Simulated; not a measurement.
# Cu2La2S2O2, PBE +U: a self-consistent calculation at fixed positions

Program: an electronic-structure code (development build), plane waves with its own PAW datasets. The cell is a known structure type with other elements put in, then strained and with its atoms displaced. It was generated, and needn't be a real material.

## Input

Lengths are in Å, energies in eV and positions fractional. Keys for the starting density, mixing and convergence are left out.

```yaml
crystal:
  lattice:
    - [3.970304, -0.084515, 0.003681]
    - [-0.084515, 3.928317, 0.012023]
    - [0.007962, 0.026008, 8.974958]
  atoms:
    - { symbol: Cu, position: [0.271073, 0.721959, 0.505025] }
    - { symbol: Cu, position: [0.742824, 0.24133, 0.499267] }
    - { symbol: La, position: [0.257692, 0.232301, 0.145738] }
    - { symbol: La, position: [0.745141, 0.755077, 0.860004] }
    - { symbol: S, position: [0.238143, 0.256544, 0.67245] }
    - { symbol: S, position: [0.736333, 0.750091, 0.335542] }
    - { symbol: O, position: [0.24214, 0.742807, 0.000427] }
    - { symbol: O, position: [0.754277, 0.267303, 0.999476] }
kpoints:
  mp_grid: { grid: [5, 5, 2], shift: [0.5, 0.5, 0.5] }
magnetization:
  spin_polarized: true
scf:
  occupations: { method: fermi_dirac, width: 0.0707 }
hamiltonian:
  pseudopotentials: { kind: paw }
  xc: pbe
  hubbard:
    projectors: all-electron-ortho-atomic
    sites: [{ species: Cu, l: d, u: 7.79, j: 0.95 }]
    double_counting: amf
basis:
  ecutwfc: 420
```

## Result

- Free energy: -28700.6920 eV per cell, -3587.5865 eV per atom (its zero depends on the PAW datasets)
- Energy extrapolated to zero smearing: -28700.6920 eV per cell
- Valence electrons: 84
- k-points at the start of the run: 25
- Spin: collinear, with every site's spin moment under 0.01 μB

Electrons near each atom are the smooth valence density's integral over a sphere (radii in Å: Cu 1.40, La 1.40, S 1.32, O 0.95). The spheres may overlap, only waves up to 11 Å⁻¹ are summed, and the values aren't ionic charges.

| Atom | Electrons |
|---|---|
| Cu 1 | 18.48 |
| Cu 2 | 18.45 |
| La 3 | 8.31 |
| La 4 | 8.34 |
| S 5 | 5.38 |
| S 6 | 5.38 |
| O 7 | 5.73 |
| O 8 | 5.73 |

Long-wave Fourier components of the smooth valence density, as the integral over the cell of the density times exp(-iG·r), in electrons:

| h k l | d, Å | Re | Im |
|---|---|---|---|
| 0 0 1 | 8.975 | -18.4 | 0.43 |
| 0 0 2 | 4.487 | 36.8 | -0.55 |
| 1 0 0 | 3.968 | -2.99 | 0.14 |
| 0 1 0 | 3.926 | -2.06 | -0.16 |
| 1 0 1 | 3.631 | 1.19 | 0.40 |
| 1 0 -1 | 3.626 | 4.68 | -0.63 |
| 0 1 1 | 3.605 | -1.09 | -0.28 |
| 0 1 -1 | 3.589 | 4.38 | 0.83 |
| 0 0 3 | 2.992 | -21.9 | 1.18 |
| 1 0 2 | 2.975 | -15.4 | 0.48 |
| 1 0 -2 | 2.969 | 11.1 | 0.81 |
| 0 1 2 | 2.963 | -13.5 | 0.22 |
| 0 1 -2 | 2.946 | 8.35 | 0.32 |
| 1 -1 0 | 2.852 | -24.5 | 4.24 |

This state isn't known to be the ground state.
